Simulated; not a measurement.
# Te4Sc4, PBE: a self-consistent calculation at fixed positions

Program: an electronic-structure code (development build), plane waves with its own PAW datasets. The cell matches entry 2018282 of the Crystallography Open Database, at 1.024 times its volume per atom.

## Input

Lengths are in Å, energies in eV and positions fractional. Keys for the starting density, mixing and convergence are left out.

```yaml
crystal:
  lattice:
    - [4.129867, 0.0, 0.0]
    - [-2.064934, 3.57657, 0.0]
    - [0.0, 0.0, 13.711453]
  atoms:
    - { symbol: Te, position: [0.3333, 0.6667, 0.25] }
    - { symbol: Te, position: [0.6666, 0.3333, 0.75] }
    - { symbol: Te, position: [0.0, 0.0, 0.0] }
    - { symbol: Te, position: [0.0, 0.0, 0.5] }
    - { symbol: Sc, position: [0.3333, 0.6667, 0.6183] }
    - { symbol: Sc, position: [0.6666, 0.3333, 0.1183] }
    - { symbol: Sc, position: [0.3333, 0.6667, 0.8817] }
    - { symbol: Sc, position: [0.6667, 0.3334, 0.3817] }
kpoints:
  mp_grid: { grid: [5, 5, 2], shift: [0.0, 0.0, 0.0] }
magnetization:
  spin_polarized: false
scf:
  occupations: { method: fermi_dirac }
  lower_state_search: "off"
hamiltonian:
  pseudopotentials: { kind: paw }
  xc: pbe
basis:
  ecutwfc: 420
```

## Result

- Free energy: -36472.4212 eV per cell, -4559.0527 eV per atom (its zero depends on the PAW datasets)
- Energy extrapolated to zero smearing: -36472.3399 eV per cell
- Valence electrons: 108
- k-points at the start of the run: 26
- Spin: not polarised

Electrons near each atom are the smooth valence density's integral over a sphere (radii in Å: Te 1.40, Sc 1.40). The spheres may overlap, only waves up to 11 Å⁻¹ are summed, and the values aren't ionic charges.

| Atom | Electrons |
|---|---|
| Te 1 | 14.24 |
| Te 2 | 14.24 |
| Te 3 | 14.33 |
| Te 4 | 14.33 |
| Sc 5 | 9.54 |
| Sc 6 | 9.54 |
| Sc 7 | 9.54 |
| Sc 8 | 9.54 |

Long-wave Fourier components of the smooth valence density, as its integral over the cell times exp(-iG·r), in electrons:

| h k l | d, Å | Re | Im |
|---|---|---|---|
| 0 0 2 | 6.856 | 3.19 | 0.00 |
| 1 -1 0 | 3.577 | -3.63 | -0.01 |
| 0 1 0 | 3.577 | -3.62 | 0.00 |
| 1 0 0 | 3.577 | -3.63 | -0.01 |
| 1 -1 1 | 3.461 | 1.75 | 0.00 |
| 1 -1 -1 | 3.461 | -1.75 | 0.00 |
| 0 1 1 | 3.461 | 1.75 | 0.00 |
| 0 1 -1 | 3.461 | -1.75 | 0.00 |
| 1 0 1 | 3.461 | -1.75 | 0.00 |
| 1 0 -1 | 3.461 | 1.74 | 0.00 |
| 0 0 4 | 3.428 | 14.4 | 0.00 |
| 1 -1 2 | 3.171 | 28.4 | 0.00 |
| 1 -1 -2 | 3.171 | 28.4 | 0.00 |
| 0 1 2 | 3.171 | 28.4 | 0.00 |

This state isn't known to be the ground state.
